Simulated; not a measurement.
# Si2Ag2Gd, LDA +U with spin-orbit coupling: a self-consistent calculation at fixed positions

Program: an electronic-structure code (development build), plane waves with its own PAW datasets. The cell matches entry 1509806 of the Crystallography Open Database, at 1.001 times its volume per atom.

## Input

Lengths are in Å, energies in eV and positions fractional. Keys for the starting density, mixing and convergence are left out.

```yaml
crystal:
  lattice:
    - [0.0, 4.152472, 0.0]
    - [4.152472, 0.0, 0.0]
    - [2.076236, 2.076236, -5.356399]
  atoms:
    - { symbol: Si, position: [0.375, 0.375, 0.25] }
    - { symbol: Si, position: [0.625, 0.625, 0.75] }
    - { symbol: Ag, position: [0.75, 0.25, 0.5] }
    - { symbol: Ag, position: [0.25, 0.75, 0.5] }
    - { symbol: Gd, position: [0.0, 0.0, 0.0], spin: 7, spin_axis: [0.0, 1.0, 0.0] }
kpoints:
  mp_grid: { grid: [5, 5, 4], shift: [0.5, 0.5, 0.0] }
magnetization:
  noncollinear: true
  spin_orbit: true
scf:
  occupations: { method: fermi_dirac }
hamiltonian:
  pseudopotentials: { kind: paw_fr }
  xc: lda
  hubbard:
    projectors: all-electron-ortho-atomic
    sites: [{ species: Gd, l: f, u: 6.57, j: 0.61 }]
basis:
  ecutwfc: 420
```

## Result

- Free energy: -25276.5668 eV per cell, -5055.3134 eV per atom (its zero depends on the PAW datasets)
- Energy extrapolated to zero smearing: -25276.5438 eV per cell
- Valence electrons: 64
- k-points at the start of the run: 51
- Spin: spinor wavefunctions
- Total spin moment of the cell: about (0.0, 7.0, 0.0) μB

Electrons near each atom are the smooth valence density's integral over a sphere (radii in Å: Si 1.40, Ag 1.40, Gd 1.40). The spheres may overlap, only waves up to 11 Å⁻¹ are summed, and the values aren't ionic charges. The spin moments are the program's own, under a smooth weight round each atom that overlaps its neighbours', so an atom can show some of a neighbour's spin and they needn't add up to the total.

| Atom | Electrons | Spin moment (x, y, z), μB |
|---|---|---|
| Si 1 | 3.52 | 0.00, -0.02, 0.00 |
| Si 2 | 3.52 | 0.00, -0.02, 0.00 |
| Ag 3 | 18.44 | 0.00, -0.01, 0.00 |
| Ag 4 | 18.44 | 0.00, -0.01, 0.00 |
| Gd 5 | 15.63 | 0.00, 6.66, 0.00 |

Eigenvalues of the Hubbard occupation matrices (spin and orbital together):

- Gd 5 4f: 0.00 0.00 0.00 0.00 0.00 0.00 0.00 1.00 1.00 1.00 1.00 1.00 1.00 1.00

Long-wave Fourier components of the smooth valence density, as its integral over the cell times exp(-iG·r), in electrons:

| h k l | d, Å | Re | Im |
|---|---|---|---|
| 0 0 1 | 5.356 | -18.3 | 0.00 |
| 0 1 0 | 3.872 | 9.83 | 0.00 |
| 0 1 1 | 3.872 | 9.82 | 0.00 |
| 1 0 0 | 3.872 | 9.83 | 0.00 |
| 1 0 1 | 3.872 | 9.82 | 0.00 |
| 1 1 1 | 2.936 | -12.7 | 0.00 |
| 1 -1 0 | 2.936 | -12.7 | 0.00 |
| 0 1 2 | 2.708 | 10.5 | 0.00 |
| 0 1 -1 | 2.708 | 10.5 | 0.00 |
| 1 0 2 | 2.708 | 10.5 | 0.00 |
| 1 0 -1 | 2.708 | 10.5 | 0.00 |
| 0 0 2 | 2.678 | 30.7 | 0.00 |
| 1 1 0 | 2.575 | 31.1 | 0.00 |
| 1 1 2 | 2.575 | 31.1 | 0.00 |

This state isn't known to be the ground state.
